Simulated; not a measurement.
# LiP2F8Zr, r2SCAN: a self-consistent calculation at fixed positions

Program: an electronic-structure code (development build), plane waves with its own PAW datasets. The cell is a known structure type with other elements put in, then strained and with its atoms displaced. It was generated, and needn't be a real material.

## Input

Lengths are in Å, energies in eV and positions fractional. Keys for the starting density, mixing and convergence are left out.

```yaml
crystal:
  lattice:
    - [5.181671, 0.15531, 0.037636]
    - [-2.456333, 4.446882, 0.040957]
    - [0.056416, 0.103464, 7.618517]
  atoms:
    - { symbol: Li, position: [0.985636, 0.990781, 0.991232] }
    - { symbol: P, position: [0.337023, 0.661873, 0.733761] }
    - { symbol: P, position: [0.644536, 0.319834, 0.265252] }
    - { symbol: F, position: [0.331642, 0.672246, 0.934862] }
    - { symbol: F, position: [0.666962, 0.337497, 0.067659] }
    - { symbol: Zr, position: [0.997308, 0.003991, 0.502338] }
    - { symbol: F, position: [0.172253, 0.357208, 0.665112] }
    - { symbol: F, position: [0.659892, 0.844108, 0.66895] }
    - { symbol: F, position: [0.175849, 0.825918, 0.662912] }
    - { symbol: F, position: [0.34243, 0.175704, 0.346134] }
    - { symbol: F, position: [0.825302, 0.648334, 0.3462] }
    - { symbol: F, position: [0.827609, 0.184798, 0.324519] }
kpoints:
  mp_grid: { grid: [4, 4, 3], shift: [0.0, 0.0, 0.5] }
magnetization:
  spin_polarized: false
scf:
  occupations: { method: fermi_dirac, width: 0.0449 }
  lower_state_search: "off"
hamiltonian:
  pseudopotentials: { kind: paw }
  xc: r2scan
total_charge: 2
basis:
  ecutwfc: 500
```

## Result

- Free energy: -12396.0134 eV per cell, -1033.0011 eV per atom (its zero depends on the PAW datasets)
- Energy extrapolated to zero smearing: -12395.9859 eV per cell
- Valence electrons: 79
- k-points at the start of the run: 26
- Spin: not polarised

Electrons near each atom are the smooth valence density's integral over a sphere (radii in Å: Li 1.40, P 1.39, F 0.96, Zr 1.40). The spheres may overlap, only waves up to 11 Å⁻¹ are summed, and the values aren't ionic charges.

| Atom | Electrons |
|---|---|
| Li 1 | 2.11 |
| P 2 | 10.52 |
| P 3 | 10.56 |
| F 4 | 6.83 |
| F 5 | 6.85 |
| Zr 6 | 10.77 |
| F 7 | 6.97 |
| F 8 | 6.94 |
| F 9 | 6.96 |
| F 10 | 6.98 |
| F 11 | 6.88 |
| F 12 | 6.98 |

Long-wave Fourier components of the smooth valence density, as its integral over the cell times exp(-iG·r), in electrons:

| h k l | d, Å | Re | Im |
|---|---|---|---|
| 0 0 1 | 7.616 | -17.0 | 0.50 |
| 1 0 0 | 4.610 | 5.62 | 0.18 |
| 0 1 0 | 4.517 | 5.39 | -0.45 |
| 1 -1 0 | 4.379 | 4.86 | 0.45 |
| 1 0 1 | 3.989 | 4.60 | 0.82 |
| 0 1 1 | 3.931 | -31.0 | 1.23 |
| 1 0 -1 | 3.900 | -30.6 | 0.07 |
| 0 1 -1 | 3.841 | 5.75 | -0.35 |
| 0 0 2 | 3.808 | -3.53 | 0.16 |
| 1 -1 -1 | 3.799 | 5.13 | 0.49 |
| 1 -1 1 | 3.794 | -30.8 | 0.47 |
| 1 0 2 | 2.973 | 1.54 | -0.80 |
| 0 1 2 | 2.950 | 5.70 | 0.32 |
| 1 0 -2 | 2.900 | 5.72 | -0.41 |

This state isn't known to be the ground state.
